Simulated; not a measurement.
# Mo4S8Ga, PBE: a self-consistent calculation at fixed positions

Program: an electronic-structure code (development build), plane waves with its own PAW datasets. The cell is a crystal's, with a point defect. It was generated, and needn't be a real material.

## Input

Lengths are in Å, energies in eV and positions fractional. Keys for the starting density, mixing and convergence are left out.

```yaml
crystal:
  lattice:
    - [-0.025348, 5.090614, 5.084009]
    - [5.011877, -0.002196, 5.060856]
    - [5.005455, 5.06104, 0.004226]
  atoms:
    - { symbol: Mo, position: [0.390587, 0.416535, 0.401599] }
    - { symbol: Mo, position: [0.857479, 0.342189, 0.383686] }
    - { symbol: S, position: [0.402693, 0.364768, 0.823785] }
    - { symbol: Mo, position: [0.381382, 0.840127, 0.343603] }
    - { symbol: S, position: [0.655963, 0.62255, 0.613799] }
    - { symbol: S, position: [0.081815, 0.619361, 0.696999] }
    - { symbol: S, position: [0.647365, 0.628964, 0.097566] }
    - { symbol: S, position: [0.645921, 0.074789, 0.611412] }
    - { symbol: S, position: [0.143258, 0.133792, 0.140018] }
    - { symbol: Mo, position: [0.570581, 0.126354, 0.155296] }
    - { symbol: S, position: [0.164685, 0.112827, 0.58916] }
    - { symbol: S, position: [0.121782, 0.602249, 0.123398] }
    - { symbol: Ga, position: [0.978457, 0.042421, 0.961598] }
kpoints:
  mp_grid: { grid: [3, 3, 3], shift: [0.5, 0.0, 0.5] }
magnetization:
  spin_polarized: false
scf:
  occupations: { method: fermi_dirac }
  lower_state_search: "off"
hamiltonian:
  pseudopotentials: { kind: paw }
  xc: pbe
basis:
  ecutwfc: 420
```

## Result

- Free energy: -30821.5210 eV per cell, -2370.8862 eV per atom (its zero depends on the PAW datasets)
- Energy extrapolated to zero smearing: -30821.3490 eV per cell
- Valence electrons: 117
- k-points at the start of the run: 14
- Spin: not polarised

Electrons near each atom are the smooth valence density's integral over a sphere (radii in Å: Mo 1.40, S 1.32, Ga 1.40). The spheres may overlap, only waves up to 11 Å⁻¹ are summed, and the values aren't ionic charges.

| Atom | Electrons |
|---|---|
| Mo 1 | 12.53 |
| Mo 2 | 12.55 |
| S 3 | 5.19 |
| Mo 4 | 12.84 |
| S 5 | 5.08 |
| S 6 | 5.18 |
| S 7 | 5.42 |
| S 8 | 5.24 |
| S 9 | 5.55 |
| Mo 10 | 12.60 |
| S 11 | 5.40 |
| S 12 | 5.16 |
| Ga 13 | 12.20 |

Long-wave Fourier components of the smooth valence density, as the integral over the cell of the density times exp(-iG·r), in electrons:

| h k l | d, Å | Re | Im |
|---|---|---|---|
| 1 0 0 | 5.868 | -8.80 | -4.24 |
| 0 1 0 | 5.833 | 2.92 | -16.5 |
| 1 1 1 | 5.829 | -7.35 | 10.1 |
| 0 0 1 | 5.823 | -7.36 | -23.5 |
| 1 0 1 | 5.077 | 10.3 | 17.0 |
| 1 1 0 | 5.070 | 11.2 | -2.17 |
| 0 1 1 | 5.021 | 11.5 | -0.12 |
| 2 1 1 | 3.597 | 1.22 | 5.11 |
| 1 -1 0 | 3.581 | -1.68 | 3.37 |
| 0 1 -1 | 3.578 | 19.5 | 0.44 |
| 1 0 -1 | 3.574 | 12.4 | -8.33 |
| 1 2 1 | 3.561 | 13.4 | 4.50 |
| 1 1 2 | 3.559 | 21.1 | 13.6 |
| 2 0 1 | 3.069 | 22.0 | -16.6 |

This state isn't known to be the ground state.
